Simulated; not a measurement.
# TiRb2Cl6, r2SCAN: a self-consistent calculation at fixed positions

Program: an electronic-structure code (development build), plane waves with its own PAW datasets. The cell is strained, with displaced atoms. It was generated, and needn't be a real material.

## Input

Lengths are in Å, energies in eV and positions fractional. Keys for the starting density, mixing and convergence are left out.

```yaml
crystal:
  lattice:
    - [0.045274, 5.056453, 4.978043]
    - [5.192564, -0.018073, 5.04139]
    - [5.256306, 5.183543, -0.081816]
  atoms:
    - { symbol: Ti, position: [0.988206, 0.044974, 0.986391] }
    - { symbol: Rb, position: [0.223556, 0.248668, 0.260873] }
    - { symbol: Rb, position: [0.74009, 0.733564, 0.75845] }
    - { symbol: Cl, position: [0.767208, 0.232431, 0.216482] }
    - { symbol: Cl, position: [0.250688, 0.756604, 0.235684] }
    - { symbol: Cl, position: [0.257896, 0.782916, 0.730914] }
    - { symbol: Cl, position: [0.732087, 0.258636, 0.772015] }
    - { symbol: Cl, position: [0.232386, 0.245319, 0.792021] }
    - { symbol: Cl, position: [0.796832, 0.74887, 0.217853] }
kpoints:
  mp_grid: { grid: [3, 3, 3], shift: [0.5, 0.5, 0.5] }
magnetization:
  spin_polarized: false
scf:
  occupations: { method: fermi_dirac }
  lower_state_search: "off"
hamiltonian:
  pseudopotentials: { kind: paw }
  xc: r2scan
basis:
  ecutwfc: 500
```

## Result

- Free energy: -15579.7191 eV per cell, -1731.0799 eV per atom (its zero depends on the PAW datasets)
- Energy extrapolated to zero smearing: -15579.7190 eV per cell
- Valence electrons: 72
- k-points at the start of the run: 14
- Spin: not polarised

Electrons near each atom are the smooth valence density's integral over a sphere (radii in Å: Ti 1.40, Rb 1.40, Cl 1.28). The spheres may overlap, only waves up to 11 Å⁻¹ are summed, and the values aren't ionic charges.

| Atom | Electrons |
|---|---|
| Ti 1 | 10.85 |
| Rb 2 | 7.44 |
| Rb 3 | 7.44 |
| Cl 4 | 6.28 |
| Cl 5 | 6.18 |
| Cl 6 | 6.18 |
| Cl 7 | 6.20 |
| Cl 8 | 6.24 |
| Cl 9 | 6.20 |

Long-wave Fourier components of the smooth valence density, as its integral over the cell times exp(-iG·r), in electrons:

| h k l | d, Å | Re | Im |
|---|---|---|---|
| 0 0 1 | 6.024 | 14.6 | 0.81 |
| 0 1 0 | 5.927 | 10.9 | -2.58 |
| 1 1 1 | 5.895 | 12.6 | -0.97 |
| 1 0 0 | 5.828 | 12.7 | 0.39 |
| 0 1 1 | 5.201 | 7.46 | -4.06 |
| 1 0 1 | 5.127 | 7.37 | 0.10 |
| 1 1 0 | 5.049 | 7.72 | -4.75 |
| 1 1 2 | 3.690 | 9.70 | -2.37 |
| 0 1 -1 | 3.650 | 8.92 | -3.83 |
| 1 0 -1 | 3.628 | 10.3 | 5.02 |
| 1 2 1 | 3.617 | 9.11 | -1.27 |
| 1 -1 0 | 3.613 | 8.80 | 1.88 |
| 2 1 1 | 3.547 | 9.25 | 2.82 |
| 0 1 2 | 3.153 | 11.1 | -1.85 |

This state isn't known to be the ground state.
